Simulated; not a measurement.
# Fe2F4, PBE +U with spin-orbit coupling: a self-consistent calculation at fixed positions

Program: an electronic-structure code (development build), plane waves with its own PAW datasets. The cell is a known structure type with other elements put in, at an estimated volume. It was generated, and needn't be a real material.

## Input

Lengths are in Å, energies in eV and positions fractional. Keys for the starting density, mixing and convergence are left out.

```yaml
crystal:
  lattice:
    - [4.87932712, 0.0, 0.0]
    - [0.0, 4.87932712, 0.0]
    - [0.0, 0.0, 3.20743386]
  atoms:
    - { symbol: Fe, position: [0.0, 0.0, 0.0] }
    - { symbol: Fe, position: [0.5, 0.5, 0.5] }
    - { symbol: F, position: [0.304, 0.304, 0.0] }
    - { symbol: F, position: [0.696, 0.696, 0.0] }
    - { symbol: F, position: [0.804, 0.196, 0.5] }
    - { symbol: F, position: [0.196, 0.804, 0.5] }
kpoints:
  mp_grid: { grid: [4, 4, 6], shift: [0.0, 0.0, 0.5] }
magnetization:
  noncollinear: true
  spin_orbit: true
scf:
  occupations: { method: fermi_dirac }
hamiltonian:
  pseudopotentials: { kind: paw_fr }
  xc: pbe
  hubbard:
    projectors: all-electron-ortho-atomic
    sites: [{ species: Fe, l: d, u: 2.7, j: 0.54 }]
basis:
  ecutwfc: 420
```

## Result

- Free energy: -12190.5142 eV per cell, -2031.7524 eV per atom (its zero depends on the PAW datasets)
- Energy extrapolated to zero smearing: -12190.5141 eV per cell
- Valence electrons: 60
- k-points at the start of the run: 18
- Spin: spinor wavefunctions, with every site's spin moment under 0.01 μB

Electrons near each atom are the smooth valence density's integral over a sphere (radii in Å: Fe 1.40, F 0.96). The spheres may overlap, only waves up to 11 Å⁻¹ are summed, and the values aren't ionic charges.

| Atom | Electrons |
|---|---|
| Fe 1 | 15.32 |
| Fe 2 | 15.32 |
| F 3 | 6.68 |
| F 4 | 6.68 |
| F 5 | 6.68 |
| F 6 | 6.68 |

Eigenvalues of the Hubbard occupation matrices (spin and orbital together):

- Fe 1 3d: 0.12 0.12 0.12 0.12 0.99 0.99 0.99 0.99 1.00 1.00
- Fe 2 3d: 0.12 0.12 0.12 0.12 0.99 0.99 0.99 0.99 1.00 1.00

Long-wave Fourier components of the smooth valence density, as its integral over the cell times exp(-iG·r), in electrons:

| h k l | d, Å | Re | Im |
|---|---|---|---|
| 1 1 0 | 3.450 | 26.7 | 0.00 |
| 1 -1 0 | 3.450 | 26.7 | 0.00 |
| 0 1 1 | 2.680 | 14.4 | 0.00 |
| 0 1 -1 | 2.680 | 14.4 | 0.00 |
| 1 0 1 | 2.680 | 14.4 | 0.00 |
| 1 0 -1 | 2.680 | 14.4 | 0.00 |
| 0 2 0 | 2.440 | 5.17 | 0.00 |
| 2 0 0 | 2.440 | 5.17 | 0.00 |
| 1 1 1 | 2.349 | -16.4 | 0.00 |
| 1 1 -1 | 2.349 | -16.4 | 0.00 |
| 1 -1 1 | 2.349 | 16.4 | 0.00 |
| 1 -1 -1 | 2.349 | 16.4 | 0.00 |
| 1 2 0 | 2.182 | 10.3 | 0.00 |
| 1 -2 0 | 2.182 | -10.3 | 0.00 |

A later search on this cell and these settings reached a state 660 meV per atom lower, so the state above isn't the ground state.
